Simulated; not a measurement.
# O2Se2La2Cu2, PBE: a self-consistent calculation at fixed positions

Program: an electronic-structure code (development build), plane waves with its own PAW datasets. The cell is a known structure type with other elements put in, then strained and with its atoms displaced. It was generated, and needn't be a real material.

## Input

Lengths are in Å, energies in eV and positions fractional. Keys for the starting density, mixing and convergence are left out.

```yaml
crystal:
  lattice:
    - [3.947038, -0.002703, -0.001224]
    - [-0.002703, 3.955262, -0.002326]
    - [-0.002609, -0.004957, 8.455653]
  atoms:
    - { symbol: O, position: [0.27621, 0.761508, 0.995957] }
    - { symbol: O, position: [0.74996, 0.264823, 0.004092] }
    - { symbol: Se, position: [0.232587, 0.235892, 0.655033] }
    - { symbol: Se, position: [0.774454, 0.772256, 0.339379] }
    - { symbol: La, position: [0.211337, 0.236486, 0.158275] }
    - { symbol: La, position: [0.744688, 0.781556, 0.841774] }
    - { symbol: Cu, position: [0.200885, 0.759447, 0.494496] }
    - { symbol: Cu, position: [0.767401, 0.258272, 0.499812] }
kpoints:
  mp_grid: { grid: [5, 5, 2], shift: [0.0, 0.0, 0.5] }
magnetization:
  spin_polarized: false
scf:
  occupations: { method: fermi_dirac }
  lower_state_search: "off"
hamiltonian:
  pseudopotentials: { kind: paw }
  xc: pbe
basis:
  ecutwfc: 420
```

## Result

- Free energy: -37833.1759 eV per cell, -4729.1470 eV per atom (its zero depends on the PAW datasets)
- Energy extrapolated to zero smearing: -37833.1758 eV per cell
- Valence electrons: 104
- k-points at the start of the run: 25
- Spin: not polarised

Electrons near each atom are the smooth valence density's integral over a sphere (radii in Å: O 0.95, Se 1.40, La 1.40, Cu 1.40). The spheres may overlap, only waves up to 11 Å⁻¹ are summed, and the values aren't ionic charges.

| Atom | Electrons |
|---|---|
| O 1 | 5.71 |
| O 2 | 5.70 |
| Se 3 | 15.40 |
| Se 4 | 15.50 |
| La 5 | 8.34 |
| La 6 | 8.33 |
| Cu 7 | 19.08 |
| Cu 8 | 18.97 |

Long-wave Fourier components of the smooth valence density, as its integral over the cell times exp(-iG·r), in electrons:

| h k l | d, Å | Re | Im |
|---|---|---|---|
| 0 0 1 | 8.456 | -31.0 | -0.95 |
| 0 0 2 | 4.228 | 27.9 | 0.81 |
| 0 1 0 | 3.955 | 4.59 | -0.17 |
| 1 0 0 | 3.947 | 10.4 | 0.83 |
| 0 1 -1 | 3.584 | -12.6 | 0.42 |
| 0 1 1 | 3.581 | 10.7 | 0.32 |
| 1 0 -1 | 3.577 | -19.6 | 1.76 |
| 1 0 1 | 3.576 | 2.71 | -2.01 |
| 0 1 -2 | 2.890 | 26.2 | -1.61 |
| 0 1 2 | 2.887 | -29.0 | 0.28 |
| 1 0 -2 | 2.886 | 28.4 | 0.28 |
| 1 0 2 | 2.884 | -21.0 | -0.28 |
| 0 0 3 | 2.818 | -6.06 | -0.43 |
| 1 -1 0 | 2.796 | -8.04 | -2.83 |

This state isn't known to be the ground state.
